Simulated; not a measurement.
# As2Pd2La2, r2SCAN: a self-consistent calculation at fixed positions

Program: an electronic-structure code (development build), plane waves with its own PAW datasets. The cell is a known structure type with other elements put in, at an estimated volume. It was generated, and needn't be a real material.

## Input

Lengths are in Å, energies in eV and positions fractional. Keys for the starting density, mixing and convergence are left out.

```yaml
crystal:
  lattice:
    - [0.0, 4.220104, 0.0]
    - [4.220104, 0.0, 0.0]
    - [2.110052, 2.110052, -7.534099]
  atoms:
    - { symbol: As, position: [0.0, 0.0, 0.0] }
    - { symbol: As, position: [0.75, 0.25, 0.5] }
    - { symbol: Pd, position: [0.16511, 0.16511, 0.66978] }
    - { symbol: Pd, position: [0.91511, 0.41511, 0.16978] }
    - { symbol: La, position: [0.5808, 0.5808, 0.8384] }
    - { symbol: La, position: [0.3308, 0.8308, 0.3384] }
kpoints:
  mp_grid: { grid: [5, 5, 3], shift: [0.0, 0.0, 0.5] }
magnetization:
  spin_polarized: false
scf:
  occupations: { method: fermi_dirac, width: 0.0675 }
  lower_state_search: "off"
hamiltonian:
  pseudopotentials: { kind: paw }
  xc: r2scan
basis:
  ecutwfc: 500
```

## Result

- Free energy: -36238.1310 eV per cell, -6039.6885 eV per atom (its zero depends on the PAW datasets)
- Energy extrapolated to zero smearing: -36238.1124 eV per cell
- Valence electrons: 88
- k-points at the start of the run: 24
- Spin: not polarised

Electrons near each atom are the smooth valence density's integral over a sphere (radii in Å: As 1.40, Pd 1.40, La 1.40). The spheres may overlap, only waves up to 11 Å⁻¹ are summed, and the values aren't ionic charges.

| Atom | Electrons |
|---|---|
| As 1 | 14.39 |
| As 2 | 14.39 |
| Pd 3 | 17.55 |
| Pd 4 | 17.55 |
| La 5 | 8.16 |
| La 6 | 8.16 |

Long-wave Fourier components of the smooth valence density, as the integral over the cell of the density times exp(-iG·r), in electrons:

| h k l | d, Å | Re | Im |
|---|---|---|---|
| 0 1 0 | 4.064 | 4.68 | -23.1 |
| 0 1 1 | 4.064 | 4.68 | 23.1 |
| 1 0 0 | 4.064 | 23.1 | 4.68 |
| 1 0 1 | 4.064 | 23.1 | -4.68 |
| 0 0 2 | 3.767 | 3.71 | -13.1 |
| 0 1 2 | 3.231 | -6.09 | -2.11 |
| 0 1 -1 | 3.231 | -6.09 | 2.11 |
| 1 0 2 | 3.231 | 2.11 | -6.09 |
| 1 0 -1 | 3.231 | 2.11 | 6.09 |
| 1 1 0 | 2.774 | 12.1 | -25.0 |
| 1 1 2 | 2.774 | 12.1 | 25.0 |
| 1 -1 1 | 2.774 | 12.1 | 25.0 |
| 1 -1 -1 | 2.774 | 12.1 | -25.0 |
| 0 1 3 | 2.453 | 25.3 | 5.12 |

This state isn't known to be the ground state.
